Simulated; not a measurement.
# Mo2Rb4O8, PBE: a self-consistent calculation at fixed positions

Program: an electronic-structure code (development build), plane waves with its own PAW datasets. The cell is disordered. It was generated, and needn't be a real material.

## Input

Lengths are in Å, energies in eV and positions fractional. Keys for the starting density, mixing and convergence are left out.

```yaml
crystal:
  lattice:
    - [6.307486, -0.711887, -0.908669]
    - [0.254788, 7.873356, 0.240701]
    - [-0.172515, -1.478301, 6.225686]
  atoms:
    - { symbol: Mo, position: [0.673324, 0.22977, 0.66] }
    - { symbol: Mo, position: [0.387511, 0.779678, 0.035143] }
    - { symbol: Rb, position: [0.904135, 0.642966, 0.121871] }
    - { symbol: Rb, position: [0.660866, 0.793027, 0.622251] }
    - { symbol: O, position: [0.138903, 0.050172, 0.985769] }
    - { symbol: O, position: [0.082706, 0.971935, 0.500975] }
    - { symbol: O, position: [0.525923, 0.468963, 0.866826] }
    - { symbol: O, position: [0.224584, 0.911168, 0.74566] }
    - { symbol: Rb, position: [0.750139, 0.131848, 0.146134] }
    - { symbol: Rb, position: [0.238371, 0.403465, 0.478651] }
    - { symbol: O, position: [0.495304, 0.557722, 0.224568] }
    - { symbol: O, position: [0.09134, 0.689955, 0.73975] }
    - { symbol: O, position: [0.789857, 0.448441, 0.471774] }
    - { symbol: O, position: [0.21385, 0.031743, 0.272312] }
kpoints:
  mp_grid: { grid: [3, 3, 3], shift: [0.5, 0.5, 0.5] }
magnetization:
  spin_polarized: false
scf:
  occupations: { method: fermi_dirac }
  lower_state_search: "off"
hamiltonian:
  pseudopotentials: { kind: paw }
  xc: pbe
basis:
  ecutwfc: 420
```

## Result

- Free energy: -27493.9898 eV per cell, -1963.8564 eV per atom (its zero depends on the PAW datasets)
- Energy extrapolated to zero smearing: -27493.6166 eV per cell
- Valence electrons: 112
- k-points at the start of the run: 14
- Spin: not polarised

Electrons near each atom are the smooth valence density's integral over a sphere (radii in Å: Mo 1.40, Rb 1.40, O 0.95). The spheres may overlap, only waves up to 11 Å⁻¹ are summed, and the values aren't ionic charges.

| Atom | Electrons |
|---|---|
| Mo 1 | 12.08 |
| Mo 2 | 12.01 |
| Rb 3 | 7.48 |
| Rb 4 | 7.48 |
| O 5 | 5.28 |
| O 6 | 5.27 |
| O 7 | 5.35 |
| O 8 | 5.25 |
| Rb 9 | 7.49 |
| Rb 10 | 7.49 |
| O 11 | 5.34 |
| O 12 | 5.33 |
| O 13 | 5.35 |
| O 14 | 5.28 |

Long-wave Fourier components of the smooth valence density, as its integral over the cell times exp(-iG·r), in electrons:

| h k l | d, Å | Re | Im |
|---|---|---|---|
| 0 1 0 | 7.668 | 2.68 | 8.81 |
| 1 0 0 | 6.308 | -6.31 | -1.94 |
| 0 0 1 | 6.189 | 0.13 | 4.48 |
| 0 1 -1 | 5.423 | 5.01 | 13.4 |
| 1 -1 0 | 5.172 | -4.41 | -12.6 |
| 1 0 -1 | 4.818 | -3.93 | -5.30 |
| 1 1 0 | 4.618 | 25.1 | -11.7 |
| 0 1 1 | 4.376 | 4.36 | 15.2 |
| 1 1 -1 | 4.237 | 16.7 | -14.8 |
| 1 0 1 | 4.103 | -9.70 | -9.77 |
| 1 -1 1 | 3.999 | 3.20 | -5.27 |
| 1 -1 -1 | 3.939 | -10.1 | 11.7 |
| 0 2 0 | 3.834 | 1.98 | -2.24 |
| 0 2 -1 | 3.630 | 8.19 | -1.26 |

This state isn't known to be the ground state.
